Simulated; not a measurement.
# ZnPtC6N6, PBE: a self-consistent calculation at fixed positions

Program: an electronic-structure code (development build), plane waves with its own PAW datasets. The cell is strained, with displaced atoms. It was generated, and needn't be a real material.

## Input

Lengths are in Å, energies in eV and positions fractional. Keys for the starting density, mixing and convergence are left out.

```yaml
crystal:
  lattice:
    - [0.05809216, 5.35041278, 5.34609857]
    - [5.42611555, 0.04839346, 5.35579727]
    - [5.45926677, 5.3932627, 0.01524224]
  atoms:
    - { symbol: Zn, position: [0.47548252, 0.5036866, 0.51261572] }
    - { symbol: Pt, position: [0.99704558, 0.012861, 0.99142405] }
    - { symbol: C, position: [0.18904851, 0.18434762, 0.81406878] }
    - { symbol: C, position: [0.79856274, 0.79348459, 0.1884795] }
    - { symbol: C, position: [0.80984065, 0.19592121, 0.19127487] }
    - { symbol: C, position: [0.215289, 0.80117384, 0.80543731] }
    - { symbol: C, position: [0.18994655, 0.8154408, 0.19725222] }
    - { symbol: C, position: [0.81743074, 0.18161837, 0.80263897] }
    - { symbol: "N", position: [0.30141113, 0.30418025, 0.70350946] }
    - { symbol: "N", position: [0.70623189, 0.69760267, 0.29510708] }
    - { symbol: "N", position: [0.70418144, 0.27905717, 0.29116978] }
    - { symbol: "N", position: [0.30097699, 0.70903285, 0.69352785] }
    - { symbol: "N", position: [0.28188608, 0.68546365, 0.31335194] }
    - { symbol: "N", position: [0.71845748, 0.28285503, 0.718705] }
kpoints:
  mp_grid: { grid: [3, 3, 3], shift: [0.5, 0.5, 0.5] }
magnetization:
  spin_polarized: false
scf:
  occupations: { method: fermi_dirac }
  lower_state_search: "off"
hamiltonian:
  pseudopotentials: { kind: paw }
  xc: pbe
basis:
  ecutwfc: 420
```

## Result

- Free energy: -19639.2160 eV per cell, -1402.8011 eV per atom (its zero depends on the PAW datasets)
- Energy extrapolated to zero smearing: -19639.2160 eV per cell
- Valence electrons: 84
- k-points at the start of the run: 14
- Spin: not polarised

Electrons near each atom are the smooth valence density's integral over a sphere (radii in Å: Zn 1.40, Pt 1.40, C 1.06, N 1.02). The spheres may overlap, only waves up to 11 Å⁻¹ are summed, and the values aren't ionic charges.

| Atom | Electrons |
|---|---|
| Zn 1 | 11.27 |
| Pt 2 | 17.49 |
| C 3 | 4.40 |
| C 4 | 5.20 |
| C 5 | 5.34 |
| C 6 | 4.75 |
| C 7 | 4.70 |
| C 8 | 5.50 |
| N 9 | 5.14 |
| N 10 | 5.72 |
| N 11 | 5.74 |
| N 12 | 5.43 |
| N 13 | 5.39 |
| N 14 | 5.80 |

Long-wave Fourier components of the smooth valence density, as its integral over the cell times exp(-iG·r), in electrons:

| h k l | d, Å | Re | Im |
|---|---|---|---|
| 1 1 1 | 6.245 | 4.79 | -0.68 |
| 0 0 1 | 6.221 | 4.16 | 1.77 |
| 0 1 0 | 6.171 | 4.41 | -1.18 |
| 1 0 0 | 6.156 | 4.75 | -1.22 |
| 0 1 1 | 5.413 | 43.6 | -1.76 |
| 1 0 1 | 5.347 | 43.4 | 2.62 |
| 1 1 0 | 5.343 | 43.8 | 0.62 |
| 1 1 2 | 3.837 | 13.3 | 0.85 |
| 1 2 1 | 3.812 | 13.7 | -1.26 |
| 1 0 -1 | 3.794 | 13.8 | 3.13 |
| 2 1 1 | 3.781 | 13.0 | 1.58 |
| 0 1 -1 | 3.778 | 14.5 | -2.86 |
| 1 -1 0 | 3.772 | 13.3 | 4.14 |
| 1 2 2 | 3.276 | 1.55 | 1.49 |

This state isn't known to be the ground state.
